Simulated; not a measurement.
# SeHg, PBEsol: a self-consistent calculation at fixed positions

Program: an electronic-structure code (development build), plane waves with its own PAW datasets. The cell is a known structure type with other elements put in, at an estimated volume, with no exact symmetry. It was generated, and needn't be a real material.

## Input

Lengths are in Å, energies in eV and positions fractional. Keys for the starting density, mixing and convergence are left out.

```yaml
crystal:
  lattice:
    - [0.00581792, 2.8255491, 2.85575645]
    - [2.85917591, -0.03007899, 2.89165435]
    - [2.90991779, 2.91218888, -0.08082087]
  atoms:
    - { symbol: Se, position: [0.237943, 0.280302, 0.224654] }
    - { symbol: Hg, position: [0.927278, 0.051519, 0.020908] }
kpoints:
  mp_grid: { grid: [6, 5, 5], shift: [0.0, 0.5, 0.0] }
magnetization:
  spin_polarized: false
scf:
  occupations: { method: fermi_dirac }
  lower_state_search: "off"
hamiltonian:
  pseudopotentials: { kind: paw }
  xc: pbesol
basis:
  ecutwfc: 420
```

## Result

- Free energy: -19091.9151 eV per cell, -9545.9575 eV per atom (its zero depends on the PAW datasets)
- Energy extrapolated to zero smearing: -19091.9149 eV per cell
- Valence electrons: 36
- k-points at the start of the run: 76
- Spin: not polarised

Electrons near each atom are the smooth valence density's integral over a sphere (radii in Å: Se 1.40, Hg 1.40). The spheres may overlap, only waves up to 11 Å⁻¹ are summed, and the values aren't ionic charges.

| Atom | Electrons |
|---|---|
| Se 1 | 15.39 |
| Hg 2 | 18.90 |

Long-wave Fourier components of the smooth valence density, as its integral over the cell times exp(-iG·r), in electrons:

| h k l | d, Å | Re | Im |
|---|---|---|---|
| 0 0 1 | 3.424 | 15.5 | -13.4 |
| 0 1 0 | 3.345 | 10.6 | -15.7 |
| 1 1 1 | 3.300 | 12.9 | 11.5 |
| 1 0 0 | 3.291 | 12.9 | -5.57 |
| 1 1 0 | 2.912 | 1.45 | 2.85 |
| 1 0 1 | 2.882 | 1.11 | 1.39 |
| 0 1 1 | 2.881 | 0.22 | -4.98 |
| 0 1 -1 | 2.091 | 15.8 | -4.35 |
| 1 0 -1 | 2.063 | 14.8 | 3.91 |
| 1 1 2 | 2.057 | 15.9 | 0.54 |
| 1 2 1 | 2.033 | 15.4 | -3.68 |
| 1 -1 0 | 2.018 | 13.1 | 7.64 |
| 2 1 1 | 2.009 | 14.8 | 4.42 |
| 1 1 -1 | 1.783 | 4.23 | -4.94 |

This state isn't known to be the ground state.
